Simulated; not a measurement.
# Zn3Co, r2SCAN: a self-consistent calculation at fixed positions

Program: an electronic-structure code (development build), plane waves with its own PAW datasets. The cell is a known structure type with other elements put in, at an estimated volume. It was generated, and needn't be a real material.

## Input

Lengths are in Å, energies in eV and positions fractional. Keys for the starting density, mixing and convergence are left out.

```yaml
crystal:
  lattice:
    - [0.0, 3.259014, 3.259014]
    - [3.259014, 0.0, 3.259014]
    - [3.259014, 3.259014, 0.0]
  atoms:
    - { symbol: Zn, position: [0.5, 0.5, 0.5] }
    - { symbol: Co, position: [0.0, 0.0, 0.0] }
    - { symbol: Zn, position: [0.25, 0.25, 0.25] }
    - { symbol: Zn, position: [0.75, 0.75, 0.75] }
kpoints:
  mp_grid: { grid: [5, 5, 5], shift: [0.0, 0.0, 0.0] }
magnetization:
  spin_polarized: false
scf:
  occupations: { method: gaussian, width: 0.0165 }
  lower_state_search: "off"
hamiltonian:
  pseudopotentials: { kind: paw }
  xc: r2scan
basis:
  ecutwfc: 500
```

## Result

- Free energy: -15106.4631 eV per cell, -3776.6158 eV per atom (its zero depends on the PAW datasets)
- Energy extrapolated to zero smearing: -15106.4624 eV per cell
- Valence electrons: 53
- k-points at the start of the run: 10
- Spin: not polarised

Electrons near each atom are the smooth valence density's integral over a sphere (radii in Å: Zn 1.40, Co 1.39). The spheres may overlap, only waves up to 11 Å⁻¹ are summed, and the values aren't ionic charges.

| Atom | Electrons |
|---|---|
| Zn 1 | 10.98 |
| Co 2 | 16.13 |
| Zn 3 | 11.01 |
| Zn 4 | 11.01 |

Long-wave Fourier components of the smooth valence density, as its integral over the cell times exp(-iG·r), in electrons:

| h k l | d, Å | Re | Im |
|---|---|---|---|
| 0 1 0 | 3.763 | 4.54 | 0.00 |
| 1 0 0 | 3.763 | 4.54 | 0.00 |
| 1 1 1 | 3.763 | 4.54 | 0.00 |
| 0 0 1 | 3.763 | 4.54 | 0.00 |
| 0 1 1 | 3.259 | 4.31 | 0.00 |
| 1 0 1 | 3.259 | 4.31 | 0.00 |
| 1 1 0 | 3.259 | 4.31 | 0.00 |
| 1 1 2 | 2.304 | 32.0 | 0.00 |
| 1 2 1 | 2.304 | 32.0 | 0.00 |
| 1 -1 0 | 2.304 | 32.0 | 0.00 |
| 2 1 1 | 2.304 | 32.0 | 0.00 |
| 0 1 -1 | 2.304 | 32.0 | 0.00 |
| 1 0 -1 | 2.304 | 32.0 | 0.00 |
| 0 1 2 | 1.965 | 3.16 | 0.00 |

This state isn't known to be the ground state.
